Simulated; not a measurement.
# S4GaBiZn, Hartree-Fock: a self-consistent calculation at fixed positions

Program: an electronic-structure code (development build), plane waves with its own PAW datasets. The cell is a known structure type with other elements put in, at an estimated volume. It was generated, and needn't be a real material.

## Input

Lengths are in Å, energies in eV and positions fractional. Keys for the starting density, mixing and convergence are left out.

```yaml
crystal:
  lattice:
    - [3.881226, 0.0, 0.0]
    - [-1.940613, 3.361241, 0.0]
    - [0.0, 0.0, 12.615223]
  atoms:
    - { symbol: S, position: [0.0, 0.0, 0.342] }
    - { symbol: S, position: [0.3333, 0.6667, 0.102] }
    - { symbol: Ga, position: [0.3333, 0.6667, 0.286] }
    - { symbol: Bi, position: [0.3333, 0.6667, 0.804] }
    - { symbol: Zn, position: [0.0, 0.0, 0.537] }
    - { symbol: S, position: [0.6667, 0.3333, 0.923] }
    - { symbol: S, position: [0.3333, 0.6667, 0.611] }
kpoints:
  mp_grid: { grid: [3, 3, 1], shift: [0, 0, 0] }
magnetization:
  spin_polarized: false
scf:
  occupations: { method: fermi_dirac, width: 0.1476 }
hamiltonian:
  pseudopotentials: { kind: paw }
  xc: hf
basis:
  ecutwfc: 420
```

## Result

The hybrid ran on the mesh above. Its free energy and density were then corrected to a 5×5×2 mesh, by adding the change that a PBE run showed between the two meshes.

- Free energy: -22835.9997 eV per cell, -3262.2857 eV per atom (its zero depends on the PAW datasets)
- Valence electrons: 64
- k-points at the start of the run: 4
- Spin: not polarised

Electrons near each atom are the smooth valence density's integral over a sphere (radii in Å: S 1.32, Ga 1.40, Bi 1.40, Zn 1.40). The spheres may overlap, only waves up to 11 Å⁻¹ are summed, and the values aren't ionic charges.

| Atom | Electrons |
|---|---|
| S 1 | 5.50 |
| S 2 | 5.19 |
| Ga 3 | 12.00 |
| Bi 4 | 12.73 |
| Zn 5 | 11.10 |
| S 6 | 5.14 |
| S 7 | 5.60 |

Long-wave Fourier components of the smooth valence density, as its integral over the cell times exp(-iG·r), in electrons:

| h k l | d, Å | Re | Im |
|---|---|---|---|
| 0 0 1 | 12.615 | -7.01 | 1.84 |
| 0 0 2 | 6.308 | -7.28 | 6.50 |
| 0 0 3 | 4.205 | -5.20 | 11.6 |
| 0 1 0 | 3.361 | -1.74 | 18.6 |
| 1 0 0 | 3.361 | -1.74 | -18.6 |
| 1 -1 0 | 3.361 | -1.75 | 18.6 |
| 0 1 1 | 3.248 | -9.77 | -2.43 |
| 0 1 -1 | 3.248 | -13.9 | -0.85 |
| 1 0 1 | 3.248 | -13.9 | 0.85 |
| 1 0 -1 | 3.248 | -9.77 | 2.43 |
| 1 -1 1 | 3.248 | -9.78 | -2.43 |
| 1 -1 -1 | 3.248 | -13.9 | -0.85 |
| 0 0 4 | 3.154 | 4.09 | -24.3 |
| 0 1 2 | 2.966 | 11.1 | -16.7 |

This state isn't known to be the ground state.
